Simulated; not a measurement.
# Ga2Ca2N2, r2SCAN: a self-consistent calculation at fixed positions

Program: an electronic-structure code (development build), plane waves with its own PAW datasets. The cell matches entry 2106735 of the Crystallography Open Database, at 1.002 times its volume per atom.

## Input

Lengths are in Å, energies in eV and positions fractional. Keys for the starting density, mixing and convergence are left out.

```yaml
crystal:
  lattice:
    - [3.572337, 0.0, 0.0]
    - [0.0, 3.572337, 0.0]
    - [0.0, 0.0, 7.562948]
  atoms:
    - { symbol: Ga, position: [0.0, 0.5, 0.0839] }
    - { symbol: Ga, position: [0.5, 0.0, 0.9161] }
    - { symbol: Ca, position: [0.0, 0.5, 0.6503] }
    - { symbol: Ca, position: [0.5, 0.0, 0.3497] }
    - { symbol: "N", position: [0.0, 0.5, 0.33] }
    - { symbol: "N", position: [0.5, 0.0, 0.67] }
kpoints:
  mp_grid: { grid: [5, 5, 3], shift: [0.0, 0.0, 0.0] }
magnetization:
  spin_polarized: false
scf:
  occupations: { method: fermi_dirac, width: 0.0163 }
  lower_state_search: "off"
hamiltonian:
  pseudopotentials: { kind: paw }
  xc: r2scan
basis:
  ecutwfc: 500
```

## Result

- Free energy: -11998.5680 eV per cell, -1999.7613 eV per atom (its zero depends on the PAW datasets)
- Energy extrapolated to zero smearing: -11998.5668 eV per cell
- Valence electrons: 56
- k-points at the start of the run: 12
- Spin: not polarised

Electrons near each atom are the smooth valence density's integral over a sphere (radii in Å: Ga 1.40, Ca 1.40, N 1.02). The spheres may overlap, only waves up to 11 Å⁻¹ are summed, and the values aren't ionic charges.

| Atom | Electrons |
|---|---|
| Ga 1 | 12.25 |
| Ga 2 | 12.25 |
| Ca 3 | 8.63 |
| Ca 4 | 8.63 |
| N 5 | 4.86 |
| N 6 | 4.86 |

Long-wave Fourier components of the smooth valence density, as its integral over the cell times exp(-iG·r), in electrons:

| h k l | d, Å | Re | Im |
|---|---|---|---|
| 0 0 1 | 7.563 | 5.85 | 0.00 |
| 0 0 2 | 3.781 | 1.50 | 0.00 |
| 0 1 1 | 3.230 | 0.00 | 6.28 |
| 0 1 -1 | 3.230 | 0.00 | -6.28 |
| 1 0 1 | 3.230 | 0.00 | -6.28 |
| 1 0 -1 | 3.230 | 0.00 | 6.28 |
| 0 1 2 | 2.597 | 0.00 | 18.6 |
| 0 1 -2 | 2.597 | 0.00 | -18.6 |
| 1 0 2 | 2.597 | 0.00 | -18.6 |
| 1 0 -2 | 2.597 | 0.00 | 18.6 |
| 1 1 0 | 2.526 | -31.9 | 0.00 |
| 1 -1 0 | 2.526 | -31.9 | 0.00 |
| 0 0 3 | 2.521 | 15.3 | 0.00 |
| 1 1 1 | 2.396 | -5.72 | 0.00 |

This state isn't known to be the ground state.
